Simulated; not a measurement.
# Pd2H8Cs4, a composed functional: a self-consistent calculation at fixed positions

Program: an electronic-structure code (development build), plane waves with its own PAW datasets. The cell is a known structure type with other elements put in, at an estimated volume. It was generated, and needn't be a real material.

## Input

Lengths are in Å, energies in eV and positions fractional. Keys for the starting density, mixing and convergence are left out.

```yaml
crystal:
  lattice:
    - [5.858204, 0.0, 0.0]
    - [0.0, 5.858204, 0.0]
    - [0.0, 0.0, 8.540492]
  atoms:
    - { symbol: Pd, position: [0.0, 0.0, 0.0] }
    - { symbol: Pd, position: [0.5, 0.5, 0.5] }
    - { symbol: H, position: [0.2023, 0.2023, 0.0] }
    - { symbol: H, position: [0.2977, 0.7023, 0.5] }
    - { symbol: H, position: [0.7977, 0.7977, 0.0] }
    - { symbol: H, position: [0.7023, 0.2977, 0.5] }
    - { symbol: H, position: [0.0, 0.0, 0.1971] }
    - { symbol: H, position: [0.5, 0.5, 0.6971] }
    - { symbol: H, position: [0.5, 0.5, 0.3029] }
    - { symbol: H, position: [0.0, 0.0, 0.8029] }
    - { symbol: Cs, position: [0.0, 0.5, 0.25] }
    - { symbol: Cs, position: [0.0, 0.5, 0.75] }
    - { symbol: Cs, position: [0.5, 0.0, 0.25] }
    - { symbol: Cs, position: [0.5, 0.0, 0.75] }
kpoints:
  mp_grid: { grid: [3, 3, 2], shift: [0.5, 0.5, 0.0] }
magnetization:
  spin_polarized: false
scf:
  occupations: { method: gaussian, width: 0.111 }
  lower_state_search: "off"
hamiltonian:
  pseudopotentials: { kind: paw }
  xc: { exchange: { rpbe: 0.63, slater: 0.37 }, correlation: vwn5 }
basis:
  ecutwfc: 420
```

## Result

- Free energy: -36684.1658 eV per cell, -2620.2976 eV per atom (its zero depends on the PAW datasets)
- Energy extrapolated to zero smearing: -36684.1658 eV per cell
- Valence electrons: 80
- k-points at the start of the run: 6
- Spin: not polarised

Electrons near each atom are the smooth valence density's integral over a sphere (radii in Å: Pd 1.40, H 0.66, Cs 1.40). The spheres may overlap, only waves up to 11 Å⁻¹ are summed, and the values aren't ionic charges.

| Atom | Electrons |
|---|---|
| Pd 1 | 17.63 |
| Pd 2 | 17.63 |
| H 3 | 0.69 |
| H 4 | 0.69 |
| H 5 | 0.69 |
| H 6 | 0.69 |
| H 7 | 0.69 |
| H 8 | 0.69 |
| H 9 | 0.69 |
| H 10 | 0.69 |
| Cs 11 | 6.72 |
| Cs 12 | 6.72 |
| Cs 13 | 6.72 |
| Cs 14 | 6.72 |

Long-wave Fourier components of the smooth valence density, as its integral over the cell times exp(-iG·r), in electrons:

| h k l | d, Å | Re | Im |
|---|---|---|---|
| 0 1 1 | 4.831 | 32.7 | 0.00 |
| 0 1 -1 | 4.831 | 32.7 | 0.00 |
| 1 0 1 | 4.831 | 32.7 | 0.00 |
| 1 0 -1 | 4.831 | 32.7 | 0.00 |
| 0 0 2 | 4.270 | 9.21 | 0.00 |
| 1 1 0 | 4.142 | 12.7 | 0.00 |
| 1 -1 0 | 4.142 | 12.7 | 0.00 |
| 1 1 1 | 3.727 | -3.24 | 0.00 |
| 1 1 -1 | 3.727 | -3.24 | 0.00 |
| 1 -1 1 | 3.727 | 3.24 | 0.00 |
| 1 -1 -1 | 3.727 | 3.24 | 0.00 |
| 1 1 2 | 2.973 | 32.7 | 0.00 |
| 1 1 -2 | 2.973 | 32.7 | 0.00 |
| 1 -1 2 | 2.973 | 32.7 | 0.00 |

This state isn't known to be the ground state.
